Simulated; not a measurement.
# LaO6Ba2Co, PBE: a self-consistent calculation at fixed positions

Program: an electronic-structure code (development build), plane waves with its own PAW datasets. The cell is a known structure type with other elements put in, then strained and with its atoms displaced. It was generated, and needn't be a real material.

## Input

Lengths are in Å, energies in eV and positions fractional. Keys for the starting density, mixing and convergence are left out.

```yaml
crystal:
  lattice:
    - [3.00831, 2.998837, 4.261662]
    - [3.000198, -3.089286, 4.348631]
    - [6.072475, 0.011251, -0.010234]
  atoms:
    - { symbol: La, position: [0.514302, 0.446788, 0.005139] }
    - { symbol: O, position: [0.192736, 0.744609, 0.287829] }
    - { symbol: O, position: [0.787307, 0.24717, 0.722834] }
    - { symbol: O, position: [0.756249, 0.260548, 0.254763] }
    - { symbol: O, position: [0.170763, 0.758718, 0.771573] }
    - { symbol: Ba, position: [0.714435, 0.758691, 0.230083] }
    - { symbol: Ba, position: [0.250023, 0.253204, 0.769757] }
    - { symbol: Co, position: [0.039184, 0.999773, 0.507262] }
    - { symbol: O, position: [0.223452, 0.156779, 0.319715] }
    - { symbol: O, position: [0.752904, 0.818645, 0.729454] }
kpoints:
  mp_grid: { grid: [4, 4, 4], shift: [0.5, 0.0, 0.0] }
magnetization:
  spin_polarized: false
scf:
  occupations: { method: fermi_dirac }
  lower_state_search: "off"
hamiltonian:
  pseudopotentials: { kind: paw }
  xc: pbe
basis:
  ecutwfc: 420
```

## Result

- Free energy: -26683.8047 eV per cell, -2668.3805 eV per atom (its zero depends on the PAW datasets)
- Energy extrapolated to zero smearing: -26683.6478 eV per cell
- Valence electrons: 84
- k-points at the start of the run: 32
- Spin: not polarised

Electrons near each atom are the smooth valence density's integral over a sphere (radii in Å: La 1.40, O 0.95, Ba 1.40, Co 1.39). The spheres may overlap, only waves up to 11 Å⁻¹ are summed, and the values aren't ionic charges.

| Atom | Electrons |
|---|---|
| La 1 | 8.56 |
| O 2 | 5.50 |
| O 3 | 5.66 |
| O 4 | 5.59 |
| O 5 | 5.62 |
| Ba 6 | 7.36 |
| Ba 7 | 7.35 |
| Co 8 | 18.74 |
| O 9 | 5.97 |
| O 10 | 5.52 |

Long-wave Fourier components of the smooth valence density, as its integral over the cell times exp(-iG·r), in electrons:

| h k l | d, Å | Re | Im |
|---|---|---|---|
| 0 1 0 | 5.034 | 13.3 | -1.84 |
| 0 0 1 | 4.985 | -10.6 | 0.97 |
| 1 1 1 | 4.943 | -14.5 | 5.16 |
| 1 0 0 | 4.912 | 12.8 | -1.98 |
| 1 1 0 | 4.309 | 20.5 | -1.36 |
| 1 0 1 | 4.305 | -19.8 | 8.14 |
| 0 1 1 | 4.292 | -19.5 | 0.54 |
| 0 1 -1 | 3.084 | -17.1 | -0.73 |
| 1 2 1 | 3.059 | -16.1 | 2.04 |
| 1 -1 0 | 3.043 | 13.8 | -6.59 |
| 1 1 2 | 3.036 | 13.3 | -4.51 |
| 1 0 -1 | 3.023 | -15.2 | 1.98 |
| 2 1 1 | 3.008 | -13.4 | 6.72 |
| 1 2 0 | 2.624 | -2.95 | -6.80 |

This state isn't known to be the ground state.
